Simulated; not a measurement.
# LuPb2O4Br, PBE: a self-consistent calculation at fixed positions

Program: an electronic-structure code (development build), plane waves with its own PAW datasets. The cell is a known structure type with other elements put in, at an estimated volume. It was generated, and needn't be a real material.

## Input

Lengths are in Å, energies in eV and positions fractional. Keys for the starting density, mixing and convergence are left out.

```yaml
crystal:
  lattice:
    - [3.844913, 0.0, 0.0]
    - [0.0, 3.844913, 0.0]
    - [0.0, 0.0, 9.129765]
  atoms:
    - { symbol: Lu, position: [0.0, 0.0, 0.0] }
    - { symbol: Pb, position: [0.5, 0.5, 0.7293] }
    - { symbol: Pb, position: [0.5, 0.5, 0.2707] }
    - { symbol: O, position: [0.5, 0.0, 0.854] }
    - { symbol: O, position: [0.0, 0.5, 0.854] }
    - { symbol: O, position: [0.5, 0.0, 0.146] }
    - { symbol: O, position: [0.0, 0.5, 0.146] }
    - { symbol: Br, position: [0.0, 0.0, 0.5] }
kpoints:
  mp_grid: { grid: [5, 5, 2], shift: [0.5, 0.5, 0.0] }
magnetization:
  spin_polarized: false
scf:
  occupations: { method: fermi_dirac, width: 0.1418 }
  lower_state_search: "off"
hamiltonian:
  pseudopotentials: { kind: paw }
  xc: pbe
basis:
  ecutwfc: 420
```

## Result

- Free energy: -43601.2262 eV per cell, -5450.1533 eV per atom (its zero depends on the PAW datasets)
- Energy extrapolated to zero smearing: -43601.1209 eV per cell
- Valence electrons: 84
- k-points at the start of the run: 12
- Spin: not polarised

Electrons near each atom are the smooth valence density's integral over a sphere (radii in Å: Lu 1.40, Pb 1.40, O 0.95, Br 1.40). The spheres may overlap, only waves up to 11 Å⁻¹ are summed, and the values aren't ionic charges.

| Atom | Electrons |
|---|---|
| Lu 1 | 22.96 |
| Pb 2 | 12.02 |
| Pb 3 | 12.02 |
| O 4 | 5.66 |
| O 5 | 5.66 |
| O 6 | 5.66 |
| O 7 | 5.66 |
| Br 8 | 6.00 |

Long-wave Fourier components of the smooth valence density, as its integral over the cell times exp(-iG·r), in electrons:

| h k l | d, Å | Re | Im |
|---|---|---|---|
| 0 0 1 | 9.130 | 28.2 | 0.00 |
| 0 0 2 | 4.565 | 0.08 | 0.00 |
| 0 1 0 | 3.845 | 5.20 | 0.00 |
| 1 0 0 | 3.845 | 5.20 | 0.00 |
| 0 1 1 | 3.543 | 17.4 | 0.00 |
| 0 1 -1 | 3.543 | 17.4 | 0.00 |
| 1 0 1 | 3.543 | 17.4 | 0.00 |
| 1 0 -1 | 3.543 | 17.4 | 0.00 |
| 0 0 3 | 3.043 | 3.39 | 0.00 |
| 0 1 2 | 2.941 | 33.9 | 0.00 |
| 0 1 -2 | 2.941 | 33.9 | 0.00 |
| 1 0 2 | 2.941 | 33.9 | 0.00 |
| 1 0 -2 | 2.941 | 33.9 | 0.00 |
| 1 1 0 | 2.719 | 15.1 | 0.00 |

This state isn't known to be the ground state.
